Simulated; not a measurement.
# Se4AuIn2, a composed functional: a self-consistent calculation at fixed positions

Program: an electronic-structure code (development build), plane waves with its own PAW datasets. The cell is a known structure type with other elements put in, then strained and with its atoms displaced. It was generated, and needn't be a real material.

## Input

Lengths are in Å, energies in eV and positions fractional. Keys for the starting density, mixing and convergence are left out.

```yaml
crystal:
  lattice:
    - [-0.024855, 5.591891, -0.010427]
    - [5.684542, -0.024855, -0.028011]
    - [2.858515, 2.794191, -5.844868]
  atoms:
    - { symbol: Se, position: [0.355207, 0.390335, 0.720811] }
    - { symbol: Se, position: [0.58416, 0.078827, 0.277547] }
    - { symbol: Se, position: [0.913344, 0.876571, 0.719082] }
    - { symbol: Se, position: [0.132936, 0.605392, 0.289032] }
    - { symbol: Au, position: [0.006878, 0.978159, 0.012266] }
    - { symbol: In, position: [0.736557, 0.249049, 0.505166] }
    - { symbol: In, position: [0.499639, 0.490187, 0.005483] }
kpoints:
  mp_grid: { grid: [4, 4, 3], shift: [0.5, 0.0, 0.5] }
magnetization:
  spin_polarized: false
scf:
  occupations: { method: fermi_dirac, width: 0.0126 }
  lower_state_search: "off"
hamiltonian:
  pseudopotentials: { kind: paw }
  xc: { exchange: r2scan, correlation: pbesol }
basis:
  ecutwfc: 500
```

## Result

- Free energy: -46357.9677 eV per cell, -6622.5668 eV per atom (its zero depends on the PAW datasets)
- Energy extrapolated to zero smearing: -46357.9661 eV per cell
- Valence electrons: 109
- k-points at the start of the run: 24
- Spin: not polarised

Electrons near each atom are the smooth valence density's integral over a sphere (radii in Å: Se 1.40, Au 1.40, In 1.40). The spheres may overlap, only waves up to 11 Å⁻¹ are summed, and the values aren't ionic charges.

| Atom | Electrons |
|---|---|
| Se 1 | 15.14 |
| Se 2 | 15.10 |
| Se 3 | 15.10 |
| Se 4 | 15.17 |
| Au 5 | 17.87 |
| In 6 | 11.64 |
| In 7 | 11.46 |

Long-wave Fourier components of the smooth valence density, as its integral over the cell times exp(-iG·r), in electrons:

| h k l | d, Å | Re | Im |
|---|---|---|---|
| 0 0 1 | 5.825 | 5.16 | -1.17 |
| 0 1 1 | 5.129 | 7.29 | 7.58 |
| 0 1 0 | 5.089 | 5.95 | -5.95 |
| 1 0 1 | 5.049 | 5.63 | -3.93 |
| 1 0 0 | 5.034 | 5.32 | 2.52 |
| 1 -1 0 | 4.004 | 13.5 | -1.36 |
| 1 1 1 | 3.969 | 13.4 | 0.48 |
| 1 -1 -1 | 3.306 | 26.9 | -45.7 |
| 1 1 2 | 3.295 | 32.5 | -44.6 |
| 1 -1 1 | 3.293 | 31.4 | 40.4 |
| 1 1 0 | 3.265 | 24.3 | 46.4 |
| 0 1 2 | 3.221 | 2.18 | -10.5 |
| 1 0 2 | 3.195 | 5.16 | 9.97 |
| 0 1 -1 | 3.192 | 3.70 | 10.5 |

This state isn't known to be the ground state.
